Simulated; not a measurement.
# Ni4F24Pt4, r2SCAN: a self-consistent calculation at fixed positions

Program: an electronic-structure code (development build), plane waves with its own PAW datasets. The cell is strained, with displaced atoms. It was generated, and needn't be a real material.

## Input

Lengths are in Å, energies in eV and positions fractional. Keys for the starting density, mixing and convergence are left out.

```yaml
crystal:
  lattice:
    - [7.349386, 1.659541, 4.200992]
    - [-2.27936, 7.253638, -4.151537]
    - [-2.708053, 1.611844, 4.634698]
  atoms:
    - { symbol: Ni, position: [0.244842, 0.237576, 0.494927] }
    - { symbol: Ni, position: [0.249718, 0.745711, 0.001822] }
    - { symbol: Ni, position: [0.745562, 0.245434, 0.012672] }
    - { symbol: Ni, position: [0.750382, 0.750118, 0.49506] }
    - { symbol: F, position: [0.123367, 0.058103, 0.694124] }
    - { symbol: F, position: [0.119048, 0.559155, 0.183231] }
    - { symbol: F, position: [0.61816, 0.051157, 0.193555] }
    - { symbol: F, position: [0.623943, 0.5618, 0.701321] }
    - { symbol: F, position: [0.442614, 0.189013, 0.498748] }
    - { symbol: F, position: [0.433744, 0.678479, 0.002127] }
    - { symbol: F, position: [0.934183, 0.186706, 0.991952] }
    - { symbol: F, position: [0.94294, 0.691044, 0.496728] }
    - { symbol: F, position: [0.318667, 0.375146, 0.81974] }
    - { symbol: F, position: [0.308414, 0.875728, 0.318752] }
    - { symbol: F, position: [0.813792, 0.377108, 0.305658] }
    - { symbol: F, position: [0.810318, 0.876065, 0.814363] }
    - { symbol: F, position: [0.378253, 0.435049, 0.320831] }
    - { symbol: F, position: [0.377075, 0.936912, 0.80283] }
    - { symbol: F, position: [0.873422, 0.445801, 0.811819] }
    - { symbol: F, position: [0.885659, 0.934989, 0.308588] }
    - { symbol: F, position: [0.053668, 0.310945, 0.494973] }
    - { symbol: F, position: [0.056538, 0.811577, 0.002285] }
    - { symbol: F, position: [0.556206, 0.314065, 0.999007] }
    - { symbol: F, position: [0.552803, 0.820391, 0.505243] }
    - { symbol: F, position: [0.193938, 0.128876, 0.183089] }
    - { symbol: F, position: [0.182703, 0.620053, 0.683127] }
    - { symbol: F, position: [0.687062, 0.121796, 0.680947] }
    - { symbol: F, position: [0.689815, 0.619566, 0.179613] }
    - { symbol: Pt, position: [0.992586, 0.002099, 0.001115] }
    - { symbol: Pt, position: [0.000575, 0.502772, 0.484599] }
    - { symbol: Pt, position: [0.49551, 0.991839, 0.492645] }
    - { symbol: Pt, position: [0.500139, 0.503328, 0.001438] }
kpoints:
  mp_grid: { grid: [3, 2, 3], shift: [0.5, 0.0, 0.5] }
magnetization:
  spin_polarized: false
scf:
  occupations: { method: cold, width: 0.0161 }
  lower_state_search: "off"
hamiltonian:
  pseudopotentials: { kind: paw }
  xc: r2scan
basis:
  ecutwfc: 500
```

## Result

- Free energy: -92940.4927 eV per cell, -2904.3904 eV per atom (its zero depends on the PAW datasets)
- Energy extrapolated to zero smearing: -92940.4919 eV per cell
- Valence electrons: 312
- k-points at the start of the run: 10
- Spin: not polarised

Electrons near each atom are the smooth valence density's integral over a sphere (radii in Å: Ni 1.38, F 0.96, Pt 1.40). The spheres may overlap, only waves up to 11 Å⁻¹ are summed, and the values aren't ionic charges.

| Atom | Electrons |
|---|---|
| Ni 1 | 17.77 |
| Ni 2 | 17.78 |
| Ni 3 | 17.78 |
| Ni 4 | 17.64 |
| F 5 | 6.73 |
| F 6 | 6.75 |
| F 7 | 6.75 |
| F 8 | 6.73 |
| F 9 | 6.79 |
| F 10 | 6.90 |
| F 11 | 6.85 |
| F 12 | 6.83 |
| F 13 | 6.73 |
| F 14 | 6.74 |
| F 15 | 6.74 |
| F 16 | 6.72 |
| F 17 | 6.70 |
| F 18 | 6.73 |
| F 19 | 6.67 |
| F 20 | 6.75 |
| F 21 | 6.81 |
| F 22 | 6.79 |
| F 23 | 6.82 |
| F 24 | 6.96 |
| F 25 | 6.70 |
| F 26 | 6.72 |
| F 27 | 6.69 |
| F 28 | 6.73 |
| Pt 29 | 17.64 |
| Pt 30 | 17.66 |
| Pt 31 | 18.09 |
| Pt 32 | 17.90 |

Long-wave Fourier components of the smooth valence density, as its integral over the cell times exp(-iG·r), in electrons:

| h k l | d, Å | Re | Im |
|---|---|---|---|
| 0 1 0 | 8.273 | 1.03 | 1.53 |
| 1 0 0 | 8.232 | 0.16 | 0.11 |
| 1 -1 0 | 6.952 | -0.25 | -0.73 |
| 0 0 1 | 5.598 | 0.62 | -4.36 |
| 1 1 0 | 5.127 | -0.23 | -0.01 |
| 1 0 1 | 4.717 | -0.24 | 0.46 |
| 0 1 -1 | 4.670 | -1.81 | -1.64 |
| 0 1 1 | 4.604 | -4.66 | 0.11 |
| 1 0 -1 | 4.546 | -0.99 | 3.43 |
| 1 -1 1 | 4.463 | -3.86 | 4.14 |
| 1 -1 -1 | 4.264 | -2.49 | -0.70 |
| 1 -2 0 | 4.232 | 1.30 | 3.53 |
| 2 -1 0 | 4.215 | 0.14 | 0.28 |
| 0 2 0 | 4.136 | -4.16 | -2.85 |

This state isn't known to be the ground state.
